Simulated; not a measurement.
# Cr2Ce2S4O2, a composed functional: a self-consistent calculation at fixed positions

Program: an electronic-structure code (development build), plane waves with its own PAW datasets. The cell is strained, with displaced atoms. It was generated, and needn't be a real material.

## Input

Lengths are in Å, energies in eV and positions fractional. Keys for the starting density, mixing and convergence are left out.

```yaml
crystal:
  lattice:
    - [0.018929, 0.02106, 3.70209]
    - [-0.018556, -7.997674, -0.04517]
    - [5.776892, 0.031013, 1.880484]
  atoms:
    - { symbol: Cr, position: [0.494448, 0.499095, 0.994845] }
    - { symbol: Cr, position: [0.014462, 0.005517, 0.992573] }
    - { symbol: Ce, position: [0.237497, 0.795661, 0.477331] }
    - { symbol: Ce, position: [0.734852, 0.213535, 0.524014] }
    - { symbol: S, position: [0.553358, 0.810875, 0.919724] }
    - { symbol: S, position: [0.440937, 0.187084, 0.094597] }
    - { symbol: O, position: [0.83482, 0.943205, 0.317953] }
    - { symbol: O, position: [0.167636, 0.064486, 0.674605] }
    - { symbol: S, position: [0.842185, 0.536938, 0.28116] }
    - { symbol: S, position: [0.168506, 0.461553, 0.729638] }
kpoints:
  mp_grid: { grid: [5, 3, 3], shift: [0.5, 0.0, 0.0] }
magnetization:
  spin_polarized: false
scf:
  occupations: { method: gaussian, width: 0.1943 }
  lower_state_search: standard
hamiltonian:
  pseudopotentials: { kind: paw }
  xc: { exchange: r2scan, correlation: pbe }
basis:
  ecutwfc: 500
```

## Result

- Free energy: -24716.2189 eV per cell, -2471.6219 eV per atom (its zero depends on the PAW datasets)
- Energy extrapolated to zero smearing: -24716.0379 eV per cell
- Valence electrons: 88
- k-points at the start of the run: 23
- Spin: not polarised

Electrons near each atom are the smooth valence density's integral over a sphere (radii in Å: Cr 1.40, Ce 1.40, S 1.32, O 0.95). The spheres may overlap, only waves up to 11 Å⁻¹ are summed, and the values aren't ionic charges.

| Atom | Electrons |
|---|---|
| Cr 1 | 13.21 |
| Cr 2 | 13.79 |
| Ce 3 | 9.21 |
| Ce 4 | 9.23 |
| S 5 | 5.44 |
| S 6 | 5.46 |
| O 7 | 5.75 |
| O 8 | 5.77 |
| S 9 | 5.42 |
| S 10 | 5.46 |

Long-wave Fourier components of the smooth valence density, as its integral over the cell times exp(-iG·r), in electrons:

| h k l | d, Å | Re | Im |
|---|---|---|---|
| 0 1 0 | 7.997 | 9.50 | -0.96 |
| 0 0 1 | 5.767 | 8.93 | 0.59 |
| 0 1 -1 | 4.691 | -7.68 | 0.26 |
| 0 1 1 | 4.665 | -0.44 | -0.29 |
| 0 2 0 | 3.999 | 19.0 | -0.31 |
| 1 0 1 | 3.535 | 2.52 | -1.40 |
| 1 0 0 | 3.514 | 2.03 | -1.56 |
| 0 2 -1 | 3.295 | 19.4 | -1.14 |
| 0 2 1 | 3.277 | 22.5 | -0.19 |
| 1 -1 1 | 3.248 | 22.2 | 2.16 |
| 1 -1 0 | 3.228 | 15.1 | -1.23 |
| 1 1 1 | 3.218 | 12.6 | -0.40 |
| 1 1 0 | 3.207 | 22.1 | -0.25 |
| 0 0 2 | 2.884 | 18.4 | 1.27 |

This state isn't known to be the ground state.
